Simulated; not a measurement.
# Au3Bi3Se6Pd, PBE: a self-consistent calculation at fixed positions

Program: an electronic-structure code (development build), plane waves with its own PAW datasets. The cell is a crystal's, with a point defect. It was generated, and needn't be a real material.

## Input

Lengths are in Å, energies in eV and positions fractional. Keys for the starting density, mixing and convergence are left out.

```yaml
crystal:
  lattice:
    - [4.28312, 0.17074, -0.075467]
    - [-1.993695, 3.669889, 0.161236]
    - [-0.355128, 0.671078, 19.504887]
  atoms:
    - { symbol: Au, position: [0.976742, 0.997872, 0.005317] }
    - { symbol: Bi, position: [0.982781, 0.964332, 0.500145] }
    - { symbol: Au, position: [0.343143, 0.64293, 0.664226] }
    - { symbol: Au, position: [0.650806, 0.307709, 0.327866] }
    - { symbol: Bi, position: [0.33453, 0.662129, 0.163527] }
    - { symbol: Bi, position: [0.654003, 0.314741, 0.845162] }
    - { symbol: Se, position: [0.982377, 0.979226, 0.250502] }
    - { symbol: Se, position: [0.000752, 0.023549, 0.750004] }
    - { symbol: Se, position: [0.31729, 0.631358, 0.919664] }
    - { symbol: Se, position: [0.693314, 0.348194, 0.07607] }
    - { symbol: Se, position: [0.324973, 0.647806, 0.412187] }
    - { symbol: Se, position: [0.646185, 0.293113, 0.596411] }
    - { symbol: Pd, position: [0.640716, 0.346456, 0.485118] }
kpoints:
  mp_grid: { grid: [5, 5, 1], shift: [0.0, 0.5, 0.0] }
magnetization:
  spin_polarized: false
scf:
  occupations: { method: fermi_dirac }
  lower_state_search: "off"
hamiltonian:
  pseudopotentials: { kind: paw }
  xc: pbe
basis:
  ecutwfc: 420
```

## Result

- Free energy: -116423.8949 eV per cell, -8955.6842 eV per atom (its zero depends on the PAW datasets)
- Energy extrapolated to zero smearing: -116423.8536 eV per cell
- Valence electrons: 216
- k-points at the start of the run: 13
- Spin: not polarised

Electrons near each atom are the smooth valence density's integral over a sphere (radii in Å: Au 1.40, Bi 1.40, Se 1.40, Pd 1.40). The spheres may overlap, only waves up to 11 Å⁻¹ are summed, and the values aren't ionic charges.

| Atom | Electrons |
|---|---|
| Au 1 | 17.69 |
| Bi 2 | 13.08 |
| Au 3 | 17.67 |
| Au 4 | 17.64 |
| Bi 5 | 12.63 |
| Bi 6 | 12.64 |
| Se 7 | 14.88 |
| Se 8 | 14.84 |
| Se 9 | 14.96 |
| Se 10 | 14.93 |
| Se 11 | 14.97 |
| Se 12 | 15.27 |
| Pd 13 | 18.01 |

Long-wave Fourier components of the smooth valence density, as its integral over the cell times exp(-iG·r), in electrons:

| h k l | d, Å | Re | Im |
|---|---|---|---|
| 0 0 1 | 19.461 | -14.9 | -2.06 |
| 0 0 2 | 9.730 | 17.2 | 1.55 |
| 0 0 3 | 6.487 | 5.19 | -1.88 |
| 0 0 4 | 4.865 | 10.2 | 4.75 |
| 0 0 5 | 3.892 | -13.3 | -15.6 |
| 1 0 0 | 3.845 | -9.21 | 13.4 |
| 1 0 -1 | 3.772 | 9.25 | -5.78 |
| 1 0 1 | 3.772 | 25.4 | -8.03 |
| 0 1 0 | 3.740 | -8.53 | -14.6 |
| 0 1 1 | 3.720 | 8.19 | 8.76 |
| 0 1 -1 | 3.626 | 10.4 | 9.49 |
| 1 -1 0 | 3.586 | -1.99 | -6.16 |
| 1 0 -2 | 3.576 | -10.1 | 12.8 |
| 1 0 2 | 3.576 | -5.57 | 9.07 |

This state isn't known to be the ground state.
